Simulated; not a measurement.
# CH4, a composed functional: a self-consistent calculation at fixed positions

Program: an electronic-structure code (development build), plane waves with its own PAW datasets. The system is an isolated atom, molecule or cluster in a periodic box.

## Input

Lengths are in Å, energies in eV and positions fractional. Keys for the starting density, mixing and convergence are left out.

```yaml
crystal:
  lattice:
    - [13.090958, 0.0, 0.0]
    - [0.0, 13.089485, 0.0]
    - [0.0, 0.0, 13.015678]
  atoms:
    - { symbol: C, position: [0.485638326, 0.509361785, 0.516987429] }
    - { symbol: H, position: [0.490002798, 0.437666586, 0.559851577] }
    - { symbol: H, position: [0.459250263, 0.494488235, 0.440148423] }
    - { symbol: H, position: [0.437617354, 0.562333414, 0.556807455] }
    - { symbol: H, position: [0.562382646, 0.544205886, 0.5084092] }
kpoints:
  mp_grid: { grid: [1, 1, 1], shift: [0.0, 0.0, 0.0] }
magnetization:
  spin_polarized: false
scf:
  occupations: { method: fermi_dirac }
  lower_state_search: "off"
hamiltonian:
  pseudopotentials: { kind: paw }
  xc:
    exchange: { pbe: { weight: 1.0, kappa: 0.922, mu: 0.2654 } }
    correlation: lyp
basis:
  ecutwfc: 420
```

## Result

- Free energy: -319.0080 eV per cell, -63.8016 eV per atom (its zero depends on the PAW datasets)
- Energy extrapolated to zero smearing: -319.0080 eV per cell
- Valence electrons: 8
- k-points at the start of the run: 1
- Spin: not polarised

Electrons near each atom are the smooth valence density's integral over a sphere (radii in Å: C 1.06, H 0.66). The spheres may overlap, only waves up to 11 Å⁻¹ are summed, and the values aren't ionic charges.

| Atom | Electrons |
|---|---|
| C 1 | 4.60 |
| H 2 | 0.87 |
| H 3 | 0.89 |
| H 4 | 0.90 |
| H 5 | 0.86 |

Long-wave Fourier components of the smooth valence density, as its integral over the cell times exp(-iG·r), in electrons:

| h k l | d, Å | Re | Im |
|---|---|---|---|
| 1 0 0 | 13.091 | -7.60 | -0.66 |
| 0 1 0 | 13.089 | -7.61 | 0.46 |
| 0 0 1 | 13.016 | -7.57 | 0.81 |
| 1 1 0 | 9.256 | 7.26 | 0.21 |
| 1 -1 0 | 9.256 | 7.20 | 1.03 |
| 1 0 1 | 9.230 | 7.27 | -0.17 |
| 1 0 -1 | 9.230 | 7.13 | 1.37 |
| 0 1 1 | 9.229 | 7.17 | -1.19 |
| 0 1 -1 | 9.229 | 7.25 | 0.29 |
| 1 1 1 | 7.543 | -6.90 | 0.57 |
| 1 1 -1 | 7.543 | -6.84 | -0.90 |
| 1 -1 1 | 7.543 | -6.93 | -0.30 |
| 1 -1 -1 | 7.543 | -6.74 | -1.63 |
| 2 0 0 | 6.545 | 6.51 | 1.19 |

This state isn't known to be the ground state.
